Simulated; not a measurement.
# BaF8B2, LDA: a self-consistent calculation at fixed positions

Program: an electronic-structure code (development build), plane waves with its own PAW datasets. The cell is strained, with displaced atoms. It was generated, and needn't be a real material.

## Input

Lengths are in Å, energies in eV and positions fractional. Keys for the starting density, mixing and convergence are left out.

```yaml
crystal:
  lattice:
    - [-0.095197, 5.023322, 0.123617]
    - [6.418384, -2.63046, -0.076018]
    - [1.815345, -0.14266, -4.404223]
  atoms:
    - { symbol: Ba, position: [0.99585, 0.981201, 0.017766] }
    - { symbol: F, position: [0.590148, 0.200867, 0.085093] }
    - { symbol: F, position: [0.390675, 0.808261, 0.92388] }
    - { symbol: F, position: [0.772208, 0.526918, 0.165688] }
    - { symbol: F, position: [0.2174, 0.441169, 0.899121] }
    - { symbol: F, position: [0.400906, 0.253279, 0.458492] }
    - { symbol: F, position: [0.154838, 0.762802, 0.553323] }
    - { symbol: F, position: [0.606795, 0.765199, 0.540002] }
    - { symbol: F, position: [0.832353, 0.219887, 0.466691] }
    - { symbol: B, position: [0.647057, 0.301503, 0.286173] }
    - { symbol: B, position: [0.345641, 0.688157, 0.727956] }
kpoints:
  mp_grid: { grid: [4, 3, 4], shift: [0.0, 0.0, 0.0] }
magnetization:
  spin_polarized: false
scf:
  occupations: { method: fermi_dirac, width: 0.0899 }
  lower_state_search: "off"
hamiltonian:
  pseudopotentials: { kind: paw }
  xc: lda
basis:
  ecutwfc: 420
```

## Result

- Free energy: -12442.2461 eV per cell, -1131.1133 eV per atom (its zero depends on the PAW datasets)
- Energy extrapolated to zero smearing: -12442.2461 eV per cell
- Valence electrons: 72
- k-points at the start of the run: 26
- Spin: not polarised

Electrons near each atom are the smooth valence density's integral over a sphere (radii in Å: Ba 1.40, F 0.96, B 1.15). The spheres may overlap, only waves up to 11 Å⁻¹ are summed, and the values aren't ionic charges.

| Atom | Electrons |
|---|---|
| Ba 1 | 7.26 |
| F 2 | 6.87 |
| F 3 | 6.81 |
| F 4 | 6.88 |
| F 5 | 6.76 |
| F 6 | 6.84 |
| F 7 | 6.85 |
| F 8 | 6.79 |
| F 9 | 6.85 |
| B 10 | 7.05 |
| B 11 | 5.75 |

Long-wave Fourier components of the smooth valence density, as its integral over the cell times exp(-iG·r), in electrons:

| h k l | d, Å | Re | Im |
|---|---|---|---|
| 0 1 0 | 5.884 | -0.62 | -0.64 |
| 1 -1 0 | 4.641 | -7.81 | -1.18 |
| 1 0 0 | 4.588 | -7.74 | 0.09 |
| 0 1 1 | 4.425 | -13.6 | 1.08 |
| 0 0 1 | 4.396 | -0.09 | -1.94 |
| 1 -1 -1 | 3.559 | 13.8 | 1.05 |
| 1 0 1 | 3.353 | 15.0 | -2.27 |
| 1 -2 0 | 3.114 | 5.89 | 1.60 |
| 1 -2 -1 | 3.071 | 0.48 | -0.54 |
| 1 1 0 | 3.066 | 7.15 | 1.65 |
| 0 2 1 | 3.040 | 16.3 | 0.70 |
| 1 0 -1 | 3.021 | -13.3 | -3.31 |
| 0 1 -1 | 3.013 | 8.70 | -1.77 |
| 0 2 0 | 2.942 | -18.7 | 3.15 |

This state isn't known to be the ground state.
